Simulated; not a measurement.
# Ba2H2B2Fe2, LDA: a self-consistent calculation at fixed positions

Program: an electronic-structure code (development build), plane waves with its own PAW datasets. The cell is a known structure type with other elements put in, at an estimated volume. It was generated, and needn't be a real material.

## Input

Lengths are in Å, energies in eV and positions fractional. Keys for the starting density, mixing and convergence are left out.

```yaml
crystal:
  lattice:
    - [1.99207772, 3.45038001, 0.0]
    - [-1.99207672, 3.45038001, 4.88148034]
    - [3.98415444, 0.0, 4.88148034]
  atoms:
    - { symbol: Ba, position: [0.0, 0.0, 0.0] }
    - { symbol: Ba, position: [0.5, 0.5, 0.5] }
    - { symbol: H, position: [0.06205, 0.27125, 0.60465] }
    - { symbol: H, position: [0.56205, 0.77125, 0.10465] }
    - { symbol: B, position: [0.27225, 0.39445, 0.06105] }
    - { symbol: B, position: [0.77225, 0.89445, 0.56105] }
    - { symbol: Fe, position: [0.22885, 0.10445, 0.43785], spin: 4.0 }
    - { symbol: Fe, position: [0.72885, 0.60445, 0.93785], spin: 4.0 }
kpoints:
  mp_grid: { grid: [5, 3, 3], shift: [0.0, 0.0, 0.0] }
magnetization:
  spin_polarized: true
scf:
  occupations: { method: gaussian, width: 0.031 }
hamiltonian:
  pseudopotentials: { kind: paw }
  xc: lda
basis:
  ecutwfc: 420
```

## Result

- Free energy: -20726.1098 eV per cell, -2590.7637 eV per atom (its zero depends on the PAW datasets)
- Energy extrapolated to zero smearing: -20726.1074 eV per cell
- Valence electrons: 60
- k-points at the start of the run: 23
- Spin: collinear
- Total spin moment of the cell: about 3.3 μB

Electrons near each atom are the smooth valence density's integral over a sphere (radii in Å: Ba 1.40, H 0.66, B 1.15, Fe 1.40). The spheres may overlap, only waves up to 11 Å⁻¹ are summed, and the values aren't ionic charges. The spin moments are the program's own, from other spheres that don't overlap.

| Atom | Electrons | Spin moment, μB |
|---|---|---|
| Ba 1 | 7.46 | 0.00 |
| Ba 2 | 7.46 | 0.00 |
| H 3 | 0.72 | 0.00 |
| H 4 | 0.72 | 0.00 |
| B 5 | 2.35 | -0.24 |
| B 6 | 2.35 | -0.24 |
| Fe 7 | 15.56 | 1.56 |
| Fe 8 | 15.56 | 1.56 |

Long-wave Fourier components of the smooth valence density, as its integral over the cell times exp(-iG·r), in electrons:

| h k l | d, Å | Re | Im |
|---|---|---|---|
| 0 1 1 | 4.881 | -17.3 | 7.32 |
| 1 0 1 | 3.450 | -5.97 | 19.9 |
| 1 1 0 | 3.450 | -5.97 | -19.9 |
| 0 1 -1 | 3.450 | -5.99 | 19.9 |
| 1 1 2 | 2.818 | 10.9 | -18.6 |
| 1 2 1 | 2.818 | 23.7 | 12.4 |
| 1 0 -1 | 2.818 | 10.9 | 18.6 |
| 1 -1 0 | 2.818 | 23.7 | -12.4 |
| 0 0 2 | 2.818 | 23.7 | 12.4 |
| 0 2 0 | 2.818 | 10.9 | -18.6 |
| 0 2 2 | 2.441 | 22.6 | -7.84 |
| 1 3 2 | 1.993 | -12.5 | -8.30 |
| 1 2 3 | 1.993 | 1.33 | 15.4 |
| 1 -2 -1 | 1.993 | -12.5 | 8.31 |

This state isn't known to be the ground state.
